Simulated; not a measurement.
# CaK2C2O6, BLYP: a self-consistent calculation at fixed positions

Program: an electronic-structure code (development build), plane waves with its own PAW datasets. The cell matches entry 9000391 of the Crystallography Open Database, at 1.015 times its volume per atom.

## Input

Lengths are in Å, energies in eV and positions fractional. Keys for the starting density, mixing and convergence are left out.

```yaml
crystal:
  lattice:
    - [2.7031671, 1.56067202, 6.06956479]
    - [-2.7031671, 1.56067202, 6.06956479]
    - [0.0, -3.12134403, 6.06956479]
  atoms:
    - { symbol: Ca, position: [0.0, 0.0, 0.0] }
    - { symbol: K, position: [0.213, 0.213, 0.213] }
    - { symbol: K, position: [0.787, 0.787, 0.787] }
    - { symbol: C, position: [0.586, 0.586, 0.586] }
    - { symbol: C, position: [0.414, 0.414, 0.414] }
    - { symbol: O, position: [0.724, 0.31, 0.724] }
    - { symbol: O, position: [0.724, 0.724, 0.31] }
    - { symbol: O, position: [0.31, 0.724, 0.724] }
    - { symbol: O, position: [0.276, 0.69, 0.276] }
    - { symbol: O, position: [0.69, 0.276, 0.276] }
    - { symbol: O, position: [0.276, 0.276, 0.69] }
kpoints:
  mp_grid: { grid: [4, 4, 4], shift: [0.0, 0.0, 0.0] }
magnetization:
  spin_polarized: false
scf:
  occupations: { method: fermi_dirac, width: 0.0367 }
  lower_state_search: "off"
hamiltonian:
  pseudopotentials: { kind: paw }
  xc: blyp
basis:
  ecutwfc: 420
```

## Result

- Free energy: -8837.1162 eV per cell, -803.3742 eV per atom (its zero depends on the PAW datasets)
- Energy extrapolated to zero smearing: -8837.1162 eV per cell
- Valence electrons: 72
- k-points at the start of the run: 13
- Spin: not polarised

Electrons near each atom are the smooth valence density's integral over a sphere (radii in Å: Ca 1.40, K 1.40, C 1.06, O 0.95). The spheres may overlap, only waves up to 11 Å⁻¹ are summed, and the values aren't ionic charges.

| Atom | Electrons |
|---|---|
| Ca 1 | 8.53 |
| K 2 | 7.86 |
| K 3 | 7.86 |
| C 4 | 5.88 |
| C 5 | 5.88 |
| O 6 | 5.96 |
| O 7 | 5.96 |
| O 8 | 5.96 |
| O 9 | 5.96 |
| O 10 | 5.96 |
| O 11 | 5.96 |

Long-wave Fourier components of the smooth valence density, as its integral over the cell times exp(-iG·r), in electrons:

| h k l | d, Å | Re | Im |
|---|---|---|---|
| 1 1 1 | 6.070 | 0.62 | 0.00 |
| 0 0 1 | 4.535 | -1.81 | 0.00 |
| 0 1 0 | 4.535 | -1.81 | 0.00 |
| 1 0 0 | 4.535 | -1.81 | 0.00 |
| 1 1 0 | 4.164 | 8.67 | 0.00 |
| 0 1 1 | 4.164 | 8.67 | 0.00 |
| 1 0 1 | 4.164 | 8.67 | 0.00 |
| 1 2 1 | 3.264 | -0.10 | 0.00 |
| 2 1 1 | 3.264 | -0.10 | 0.00 |
| 1 1 2 | 3.264 | -0.10 | 0.00 |
| 2 2 2 | 3.035 | -27.5 | 0.00 |
| 2 2 1 | 2.875 | 24.8 | 0.00 |
| 1 2 2 | 2.875 | 24.8 | 0.00 |
| 2 1 2 | 2.875 | 24.8 | 0.00 |

This state isn't known to be the ground state.
